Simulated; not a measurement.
# ITmO4Bi2, PBE: a self-consistent calculation at fixed positions

Program: an electronic-structure code (development build), plane waves with its own PAW datasets. The cell is strained, with displaced atoms. It was generated, and needn't be a real material.

## Input

Lengths are in Å, energies in eV and positions fractional. Keys for the starting density, mixing and convergence are left out.

```yaml
crystal:
  lattice:
    - [3.992334, 0.054285, 0.076929]
    - [0.054285, 3.997163, 0.089248]
    - [0.189272, 0.219581, 9.624793]
  atoms:
    - { symbol: I, position: [0.99748, 0.001732, 0.503577] }
    - { symbol: Tm, position: [0.976537, 0.996588, 0.996558] }
    - { symbol: O, position: [0.514429, 0.957643, 0.874175] }
    - { symbol: O, position: [0.998559, 0.47808, 0.866795] }
    - { symbol: O, position: [0.52732, 0.039295, 0.133997] }
    - { symbol: O, position: [0.009197, 0.526042, 0.141459] }
    - { symbol: Bi, position: [0.499757, 0.50268, 0.737935] }
    - { symbol: Bi, position: [0.510846, 0.466927, 0.267623] }
kpoints:
  mp_grid: { grid: [5, 5, 2], shift: [0.0, 0.0, 0.5] }
magnetization:
  spin_polarized: true
scf:
  occupations: { method: fermi_dirac }
hamiltonian:
  pseudopotentials: { kind: paw }
  xc: pbe
total_charge: 1
basis:
  ecutwfc: 420
```

## Result

- Free energy: -47500.0011 eV per cell, -5937.5001 eV per atom (its zero depends on the PAW datasets)
- Energy extrapolated to zero smearing: -47499.8951 eV per cell
- Valence electrons: 93
- k-points at the start of the run: 25
- Spin: collinear
- Total spin moment of the cell: about 2.6 μB

Electrons near each atom are the smooth valence density's integral over a sphere (radii in Å: I 1.40, Tm 1.40, O 0.95, Bi 1.40). The spheres may overlap, only waves up to 11 Å⁻¹ are summed, and the values aren't ionic charges. The spin moments are the program's own, from other spheres that don't overlap.

| Atom | Electrons | Spin moment, μB |
|---|---|---|
| I 1 | 15.00 | 0.04 |
| Tm 2 | 20.73 | 1.97 |
| O 3 | 5.58 | 0.13 |
| O 4 | 5.58 | 0.13 |
| O 5 | 5.59 | 0.15 |
| O 6 | 5.56 | 0.16 |
| Bi 7 | 12.50 | 0.00 |
| Bi 8 | 12.54 | 0.00 |

Long-wave Fourier components of the smooth valence density, as its integral over the cell times exp(-iG·r), in electrons:

| h k l | d, Å | Re | Im |
|---|---|---|---|
| 0 0 1 | 9.612 | 18.9 | 0.46 |
| 0 0 2 | 4.806 | 8.49 | 1.10 |
| 0 1 0 | 3.993 | 10.4 | -1.40 |
| 1 0 0 | 3.989 | 10.4 | 4.59 |
| 0 1 1 | 3.747 | 4.74 | 1.25 |
| 1 0 1 | 3.735 | 7.49 | 3.59 |
| 1 0 -1 | 3.636 | 6.21 | 2.44 |
| 0 1 -1 | 3.631 | 10.2 | 0.49 |
| 0 0 3 | 3.204 | -4.98 | 2.71 |
| 0 1 2 | 3.141 | 42.6 | 1.34 |
| 1 0 2 | 3.128 | 41.2 | 1.58 |
| 1 0 -2 | 3.014 | 40.3 | 2.21 |
| 0 1 -2 | 3.006 | 42.3 | 2.05 |
| 1 1 0 | 2.859 | 22.6 | 4.86 |

This state isn't known to be the ground state. An open f shell has many self-consistent states, and a run often ends in a higher one.
